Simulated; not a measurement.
# Tl4S4P4K8Be2, a composed functional: a self-consistent calculation at fixed positions

Program: an electronic-structure code (development build), plane waves with its own PAW datasets. The cell is a stack of two films. It was generated, and needn't be a real material.

## Input

Lengths are in Å, energies in eV and positions fractional. Keys for the starting density, mixing and convergence are left out.

```yaml
crystal:
  lattice:
    - [6.090127, -0.057108, -0.020586]
    - [-2.924879, 5.283413, -0.020544]
    - [-0.072832, -0.121507, 21.637009]
  atoms:
    - { symbol: Tl, position: [0.425052, 0.543647, 0.246809] }
    - { symbol: Tl, position: [0.912324, 0.01997, 0.247186] }
    - { symbol: Tl, position: [0.159156, 0.786064, 0.099851] }
    - { symbol: Tl, position: [0.668738, 0.282331, 0.099209] }
    - { symbol: S, position: [0.668543, 0.793751, 0.051268] }
    - { symbol: S, position: [0.848038, 0.622253, 0.24769] }
    - { symbol: S, position: [0.178025, 0.293875, 0.136747] }
    - { symbol: S, position: [0.492011, 0.953953, 0.250041] }
    - { symbol: P, position: [0.602284, 0.484708, 0.428276] }
    - { symbol: P, position: [0.929699, 0.162962, 0.760082] }
    - { symbol: P, position: [0.949764, 0.161748, 0.60199] }
    - { symbol: P, position: [0.265193, 0.809363, 0.932896] }
    - { symbol: K, position: [0.277325, 0.807326, 0.390428] }
    - { symbol: K, position: [0.580334, 0.467862, 0.724696] }
    - { symbol: K, position: [0.261311, 0.824137, 0.635724] }
    - { symbol: K, position: [0.608779, 0.490768, 0.968726] }
    - { symbol: K, position: [0.591753, 0.483108, 0.55788] }
    - { symbol: K, position: [0.943748, 0.169463, 0.884962] }
    - { symbol: K, position: [0.933808, 0.151242, 0.471526] }
    - { symbol: K, position: [0.273128, 0.819607, 0.803657] }
    - { symbol: Be, position: [0.607812, 0.491826, 0.350649] }
    - { symbol: Be, position: [0.927644, 0.165818, 0.680304] }
kpoints:
  mp_grid: { grid: [4, 4, 1], shift: [0.0, 0.0, 0.0] }
magnetization:
  spin_polarized: false
scf:
  occupations: { method: methfessel_paxton, width: 0.0284 }
  lower_state_search: "off"
hamiltonian:
  pseudopotentials: { kind: paw }
  xc: { exchange: pbe, correlation: vwn5 }
basis:
  ecutwfc: 420
```

## Result

- Free energy: -65583.9851 eV per cell, -2981.0902 eV per atom (its zero depends on the PAW datasets)
- Energy extrapolated to zero smearing: -65583.9851 eV per cell
- Valence electrons: 172
- k-points at the start of the run: 10
- Spin: not polarised

Electrons near each atom are the smooth valence density's integral over a sphere (radii in Å: Tl 1.40, S 1.32, P 1.39, K 1.40, Be 1.31). The spheres may overlap, only waves up to 11 Å⁻¹ are summed, and the values aren't ionic charges.

| Atom | Electrons |
|---|---|
| Tl 1 | 11.58 |
| Tl 2 | 11.54 |
| Tl 3 | 11.20 |
| Tl 4 | 11.22 |
| S 5 | 5.19 |
| S 6 | 5.55 |
| S 7 | 5.17 |
| S 8 | 5.49 |
| P 9 | 4.74 |
| P 10 | 4.71 |
| P 11 | 4.72 |
| P 12 | 4.11 |
| K 13 | 7.81 |
| K 14 | 7.82 |
| K 15 | 7.82 |
| K 16 | 7.98 |
| K 17 | 7.88 |
| K 18 | 7.89 |
| K 19 | 7.87 |
| K 20 | 7.88 |
| Be 21 | 2.27 |
| Be 22 | 3.10 |

Long-wave Fourier components of the smooth valence density, as its integral over the cell times exp(-iG·r), in electrons:

| h k l | d, Å | Re | Im |
|---|---|---|---|
| 0 0 1 | 21.636 | 12.5 | -23.6 |
| 0 0 2 | 10.818 | -14.3 | -18.3 |
| 0 0 3 | 7.212 | -6.63 | 3.19 |
| 0 0 4 | 5.409 | 6.26 | -2.44 |
| 1 0 0 | 5.300 | -5.22 | 3.41 |
| 0 1 0 | 5.255 | -2.12 | 5.81 |
| 1 -1 0 | 5.239 | 3.77 | 1.21 |
| 1 0 -1 | 5.162 | -3.38 | -2.40 |
| 1 0 1 | 5.134 | 3.38 | 4.79 |
| 0 1 -1 | 5.120 | -6.45 | 1.69 |
| 0 1 1 | 5.094 | 7.43 | 3.11 |
| 1 -1 1 | 5.092 | -4.61 | -13.8 |
| 1 -1 -1 | 5.092 | -10.5 | 0.72 |
| 1 0 -2 | 4.781 | -3.73 | 6.30 |

This state isn't known to be the ground state.
